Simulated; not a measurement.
# Pr4Si4, PBE: a self-consistent calculation at fixed positions

Program: an electronic-structure code (development build), plane waves with its own PAW datasets. The cell is a known structure type with other elements put in, at an estimated volume. It was generated, and needn't be a real material.

## Input

Lengths are in Å, energies in eV and positions fractional. Keys for the starting density, mixing and convergence are left out.

```yaml
crystal:
  lattice:
    - [6.64314011, -5.60710016, 0.0]
    - [2.21438037, -5.60710016, -4.17611563]
    - [4.42875974, 0.0, -4.17611563]
  atoms:
    - { symbol: Pr, position: [0.05395, 0.66185, 0.08815] }
    - { symbol: Pr, position: [0.55395, 0.16185, 0.58815] }
    - { symbol: Pr, position: [0.44605, 0.83815, 0.41185] }
    - { symbol: Pr, position: [0.94605, 0.33815, 0.91185] }
    - { symbol: Si, position: [0.41315, 0.73945, 0.01055] }
    - { symbol: Si, position: [0.91315, 0.23945, 0.51055] }
    - { symbol: Si, position: [0.08685, 0.76055, 0.48945] }
    - { symbol: Si, position: [0.58685, 0.26055, 0.98945] }
kpoints:
  mp_grid: { grid: [3, 4, 4], shift: [0.5, 0.0, 0.5] }
magnetization:
  spin_polarized: true
scf:
  occupations: { method: fermi_dirac, width: 0.0521 }
hamiltonian:
  pseudopotentials: { kind: paw }
  xc: pbe
basis:
  ecutwfc: 420
```

## Result

- Free energy: -30286.5891 eV per cell, -3785.8236 eV per atom (its zero depends on the PAW datasets)
- Energy extrapolated to zero smearing: -30286.4684 eV per cell
- Valence electrons: 68
- k-points at the start of the run: 24 (the crystal's symmetry wasn't imposed)
- Spin: collinear
- Total spin moment of the cell: about 10.7 μB

Electrons near each atom are the smooth valence density's integral over a sphere (radii in Å: Pr 1.40, Si 1.40). The spheres may overlap, only waves up to 11 Å⁻¹ are summed, and the values aren't ionic charges. The spin moments are the program's own, from other spheres that don't overlap.

| Atom | Electrons | Spin moment, μB |
|---|---|---|
| Pr 1 | 10.42 | 2.28 |
| Pr 2 | 10.43 | 2.27 |
| Pr 3 | 10.43 | 2.27 |
| Pr 4 | 10.42 | 2.28 |
| Si 5 | 3.21 | 0.00 |
| Si 6 | 3.21 | 0.00 |
| Si 7 | 3.21 | 0.00 |
| Si 8 | 3.21 | 0.00 |

Long-wave Fourier components of the smooth valence density, as the integral over the cell of the density times exp(-iG·r), in electrons:

| h k l | d, Å | Re | Im |
|---|---|---|---|
| 1 1 0 | 5.607 | -1.83 | 0.00 |
| 2 1 1 | 4.119 | 12.8 | 0.00 |
| 1 0 1 | 4.119 | 12.8 | 0.00 |
| 2 1 0 | 3.609 | 0.02 | 0.00 |
| 1 0 -1 | 3.349 | 20.4 | 0.00 |
| 1 2 1 | 3.349 | -20.4 | 0.00 |
| 2 0 0 | 2.933 | 18.7 | 0.00 |
| 2 2 2 | 2.933 | -18.7 | 0.00 |
| 1 1 2 | 2.933 | 18.7 | 0.00 |
| 1 -1 0 | 2.933 | -18.7 | 0.00 |
| 3 2 1 | 2.857 | -19.0 | 0.00 |
| 0 1 -1 | 2.857 | -19.0 | 0.00 |
| 1 1 -1 | 2.834 | 0.03 | 0.00 |
| 2 2 0 | 2.804 | -20.0 | 0.00 |

This state isn't known to be the ground state. An open f shell has many self-consistent states, and a run often ends in a higher one.
